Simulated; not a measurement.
# Cr4Tm2, PBE: a self-consistent calculation at fixed positions

Program: an electronic-structure code (development build), plane waves with its own PAW datasets. The cell is a known structure type with other elements put in, at an estimated volume. It was generated, and needn't be a real material.

## Input

Lengths are in Å, energies in eV and positions fractional. Keys for the starting density, mixing and convergence are left out.

```yaml
crystal:
  lattice:
    - [-2.17164582, 3.53530234, 3.51564109]
    - [4.34329163, 0.0, 0.0]
    - [2.17164582, 3.53530234, -3.51564109]
  atoms:
    - { symbol: Cr, position: [0.218, 0.16, 0.898], spin: 3.0 }
    - { symbol: Cr, position: [0.602, 0.16, 0.282], spin: 3.0 }
    - { symbol: Cr, position: [0.782, 0.84, 0.102], spin: 3.0 }
    - { symbol: Cr, position: [0.398, 0.84, 0.718], spin: 3.0 }
    - { symbol: Tm, position: [0.786, 0.536, 0.714], spin: 2.0 }
    - { symbol: Tm, position: [0.214, 0.464, 0.286], spin: 2.0 }
kpoints:
  mp_grid: { grid: [4, 5, 4], shift: [0.0, 0.5, 0.0] }
magnetization:
  spin_polarized: true
scf:
  occupations: { method: fermi_dirac }
hamiltonian:
  pseudopotentials: { kind: paw }
  xc: pbe
basis:
  ecutwfc: 420
```

## Result

- Free energy: -39330.9120 eV per cell, -6555.1520 eV per atom (its zero depends on the PAW datasets)
- Energy extrapolated to zero smearing: -39330.6163 eV per cell
- Valence electrons: 102
- k-points at the start of the run: 42 (the crystal's symmetry wasn't imposed)
- Spin: collinear
- Total spin moment of the cell: about 0.0 μB

Electrons near each atom are the smooth valence density's integral over a sphere (radii in Å: Cr 1.40, Tm 1.40). The spheres may overlap, only waves up to 11 Å⁻¹ are summed, and the values aren't ionic charges. The spin moments are the program's own, from other spheres that don't overlap.

| Atom | Electrons | Spin moment, μB |
|---|---|---|
| Cr 1 | 13.47 | 2.18 |
| Cr 2 | 13.47 | 2.18 |
| Cr 3 | 13.47 | -2.18 |
| Cr 4 | 13.47 | -2.18 |
| Tm 5 | 21.00 | -1.47 |
| Tm 6 | 21.00 | 1.47 |

Long-wave Fourier components of the smooth valence density, as its integral over the cell times exp(-iG·r), in electrons:

| h k l | d, Å | Re | Im |
|---|---|---|---|
| 0 0 1 | 4.986 | 5.59 | 0.00 |
| 1 0 0 | 4.986 | -5.59 | 0.00 |
| 1 -1 -1 | 3.695 | -11.4 | 0.00 |
| 0 1 0 | 3.695 | -11.4 | 0.00 |
| 1 0 1 | 3.535 | -3.31 | 0.00 |
| 1 0 -1 | 3.516 | 13.2 | 0.00 |
| 0 1 2 | 2.554 | 40.9 | 0.00 |
| 2 -1 0 | 2.554 | 40.9 | 0.00 |
| 1 1 1 | 2.554 | 40.9 | 0.00 |
| 1 -1 1 | 2.554 | 40.9 | 0.00 |
| 1 -1 -2 | 2.549 | 23.1 | 0.00 |
| 2 -1 -1 | 2.549 | -23.1 | 0.00 |
| 0 1 -1 | 2.549 | 23.1 | 0.00 |
| 1 1 0 | 2.549 | -23.1 | 0.00 |

This state isn't known to be the ground state. An open f shell has many self-consistent states, and a run often ends in a higher one.
